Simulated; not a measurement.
# BeSi4As2, PBE0: a self-consistent calculation at fixed positions

Program: an electronic-structure code (development build), plane waves with its own PAW datasets. The cell is a known structure type with other elements put in, at an estimated volume. It was generated, and needn't be a real material.

## Input

Lengths are in Å, energies in eV and positions fractional. Keys for the starting density, mixing and convergence are left out.

```yaml
crystal:
  lattice:
    - [2.307631, 3.996933, 0.0]
    - [-2.307631, 3.996933, 0.0]
    - [0.0, -2.664619, 6.987035]
  atoms:
    - { symbol: Be, position: [0.0, 0.0, 0.0] }
    - { symbol: Si, position: [0.37615, 0.37615, 0.12845] }
    - { symbol: Si, position: [0.62385, 0.62385, 0.87155] }
    - { symbol: As, position: [0.07985, 0.07985, 0.23955] }
    - { symbol: As, position: [0.92015, 0.92015, 0.76045] }
    - { symbol: Si, position: [0.20833, 0.20833, 0.62499] }
    - { symbol: Si, position: [0.79167, 0.79167, 0.37501] }
kpoints:
  mp_grid: { grid: [3, 3, 2], shift: [0, 0, 0] }
magnetization:
  spin_polarized: false
scf:
  occupations: { method: fermi_dirac }
hamiltonian:
  pseudopotentials: { kind: paw }
  xc: pbe0
basis:
  ecutwfc: 420
```

## Result

The hybrid ran on the mesh above. Its free energy and density were then corrected to a 5×5×3 mesh, by adding the change that a PBE run showed between the two meshes.

- Free energy: -12342.5776 eV per cell, -1763.2254 eV per atom (its zero depends on the PAW datasets)
- Valence electrons: 48
- k-points at the start of the run: 8
- Spin: not polarised

Electrons near each atom are the smooth valence density's integral over a sphere (radii in Å: Be 1.31, Si 1.40, As 1.40). The spheres may overlap, only waves up to 11 Å⁻¹ are summed, and the values aren't ionic charges.

| Atom | Electrons |
|---|---|
| Be 1 | 4.49 |
| Si 2 | 2.91 |
| Si 3 | 2.91 |
| As 4 | 14.37 |
| As 5 | 14.37 |
| Si 6 | 2.87 |
| Si 7 | 2.87 |

Long-wave Fourier components of the smooth valence density, as its integral over the cell times exp(-iG·r), in electrons:

| h k l | d, Å | Re | Im |
|---|---|---|---|
| 0 0 1 | 6.987 | 3.38 | 0.00 |
| 1 0 0 | 3.926 | 19.7 | 0.00 |
| 1 1 -1 | 3.926 | 19.8 | 0.00 |
| 0 1 0 | 3.926 | 19.7 | 0.00 |
| 0 1 -1 | 3.735 | 10.4 | 0.00 |
| 1 0 -1 | 3.735 | 10.4 | 0.00 |
| 1 1 0 | 3.735 | 10.4 | 0.00 |
| 0 0 2 | 3.494 | -21.0 | 0.00 |
| 1 0 1 | 3.178 | -9.19 | 0.00 |
| 1 1 -2 | 3.178 | -9.20 | 0.00 |
| 0 1 1 | 3.178 | -9.19 | 0.00 |
| 1 0 -2 | 2.893 | -12.2 | 0.00 |
| 0 1 -2 | 2.893 | -12.2 | 0.00 |
| 1 1 1 | 2.893 | -12.3 | 0.00 |

This state isn't known to be the ground state.
